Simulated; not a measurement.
# CsSb, PBE: a self-consistent calculation at fixed positions

Program: an electronic-structure code (development build), plane waves with its own PAW datasets. The cell is a known structure type with other elements put in, at an estimated volume. It was generated, and needn't be a real material.

## Input

Lengths are in Å, energies in eV and positions fractional. Keys for the starting density, mixing and convergence are left out.

```yaml
crystal:
  lattice:
    - [0.0, 3.443485, 3.443485]
    - [3.443485, 0.0, 3.443485]
    - [3.443485, 3.443485, 0.0]
  atoms:
    - { symbol: Cs, position: [0.0, 0.0, 0.0] }
    - { symbol: Sb, position: [0.5, 0.5, 0.5] }
kpoints:
  mp_grid: { grid: [5, 5, 5], shift: [0.0, 0.0, 0.0] }
magnetization:
  spin_polarized: false
scf:
  occupations: { method: fermi_dirac, width: 0.0217 }
  lower_state_search: "off"
hamiltonian:
  pseudopotentials: { kind: paw }
  xc: pbe
basis:
  ecutwfc: 420
```

## Result

- Free energy: -12153.8813 eV per cell, -6076.9407 eV per atom (its zero depends on the PAW datasets)
- Energy extrapolated to zero smearing: -12153.8797 eV per cell
- Valence electrons: 24
- k-points at the start of the run: 10
- Spin: not polarised

Electrons near each atom are the smooth valence density's integral over a sphere (radii in Å: Cs 1.40, Sb 1.40). The spheres may overlap, only waves up to 11 Å⁻¹ are summed, and the values aren't ionic charges.

| Atom | Electrons |
|---|---|
| Cs 1 | 6.73 |
| Sb 2 | 13.04 |

Long-wave Fourier components of the smooth valence density, as its integral over the cell times exp(-iG·r), in electrons:

| h k l | d, Å | Re | Im |
|---|---|---|---|
| 0 1 0 | 3.976 | -6.19 | 0.00 |
| 1 0 0 | 3.976 | -6.19 | 0.00 |
| 1 1 1 | 3.976 | -6.19 | 0.00 |
| 0 0 1 | 3.976 | -6.19 | 0.00 |
| 1 1 0 | 3.443 | 13.7 | 0.00 |
| 0 1 1 | 3.443 | 13.7 | 0.00 |
| 1 0 1 | 3.443 | 13.7 | 0.00 |
| 0 1 -1 | 2.435 | 8.95 | 0.00 |
| 1 0 -1 | 2.435 | 8.95 | 0.00 |
| 1 -1 0 | 2.435 | 8.95 | 0.00 |
| 1 1 2 | 2.435 | 8.95 | 0.00 |
| 1 2 1 | 2.435 | 8.95 | 0.00 |
| 2 1 1 | 2.435 | 8.95 | 0.00 |
| 0 2 1 | 2.076 | -5.30 | 0.00 |

This state isn't known to be the ground state.
